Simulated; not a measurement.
# Sb2PtCl6, PBE: a self-consistent calculation at fixed positions

Program: an electronic-structure code (development build), plane waves with its own PAW datasets. The cell is a known structure type with other elements put in, at an estimated volume. It was generated, and needn't be a real material.

## Input

Lengths are in Å, energies in eV and positions fractional. Keys for the starting density, mixing and convergence are left out.

```yaml
crystal:
  lattice:
    - [0.0, 4.846787, 4.846787]
    - [4.846787, 0.0, 4.846787]
    - [4.846787, 4.846787, 0.0]
  atoms:
    - { symbol: Sb, position: [0.25, 0.25, 0.25] }
    - { symbol: Sb, position: [0.75, 0.75, 0.75] }
    - { symbol: Pt, position: [0.0, 0.0, 0.0] }
    - { symbol: Cl, position: [0.76, 0.24, 0.24] }
    - { symbol: Cl, position: [0.24, 0.76, 0.24] }
    - { symbol: Cl, position: [0.24, 0.76, 0.76] }
    - { symbol: Cl, position: [0.76, 0.24, 0.76] }
    - { symbol: Cl, position: [0.24, 0.24, 0.76] }
    - { symbol: Cl, position: [0.76, 0.76, 0.24] }
kpoints:
  mp_grid: { grid: [3, 3, 3], shift: [0.0, 0.0, 0.0] }
magnetization:
  spin_polarized: false
scf:
  occupations: { method: gaussian, width: 0.032 }
  lower_state_search: "off"
hamiltonian:
  pseudopotentials: { kind: paw }
  xc: pbe
basis:
  ecutwfc: 420
```

## Result

- Free energy: -31969.1074 eV per cell, -3552.1230 eV per atom (its zero depends on the PAW datasets)
- Energy extrapolated to zero smearing: -31969.1045 eV per cell
- Valence electrons: 90
- k-points at the start of the run: 4
- Spin: not polarised

Electrons near each atom are the smooth valence density's integral over a sphere (radii in Å: Sb 1.40, Pt 1.40, Cl 1.28). The spheres may overlap, only waves up to 11 Å⁻¹ are summed, and the values aren't ionic charges.

| Atom | Electrons |
|---|---|
| Sb 1 | 12.64 |
| Sb 2 | 12.64 |
| Pt 3 | 17.22 |
| Cl 4 | 6.18 |
| Cl 5 | 6.18 |
| Cl 6 | 6.18 |
| Cl 7 | 6.18 |
| Cl 8 | 6.18 |
| Cl 9 | 6.18 |

Long-wave Fourier components of the smooth valence density, as its integral over the cell times exp(-iG·r), in electrons:

| h k l | d, Å | Re | Im |
|---|---|---|---|
| 0 0 1 | 5.597 | 17.4 | 0.00 |
| 0 1 0 | 5.597 | 17.4 | 0.00 |
| 1 0 0 | 5.597 | 17.4 | 0.00 |
| 1 1 1 | 5.597 | 17.4 | 0.00 |
| 0 1 1 | 4.847 | 1.80 | 0.00 |
| 1 0 1 | 4.847 | 1.80 | 0.00 |
| 1 1 0 | 4.847 | 1.80 | 0.00 |
| 1 2 1 | 3.427 | 23.1 | 0.00 |
| 2 1 1 | 3.427 | 23.1 | 0.00 |
| 0 1 -1 | 3.427 | 23.1 | 0.00 |
| 1 0 -1 | 3.427 | 23.1 | 0.00 |
| 1 1 2 | 3.427 | 23.1 | 0.00 |
| 1 -1 0 | 3.427 | 23.1 | 0.00 |
| 0 1 2 | 2.923 | 10.1 | 0.00 |

This state isn't known to be the ground state.
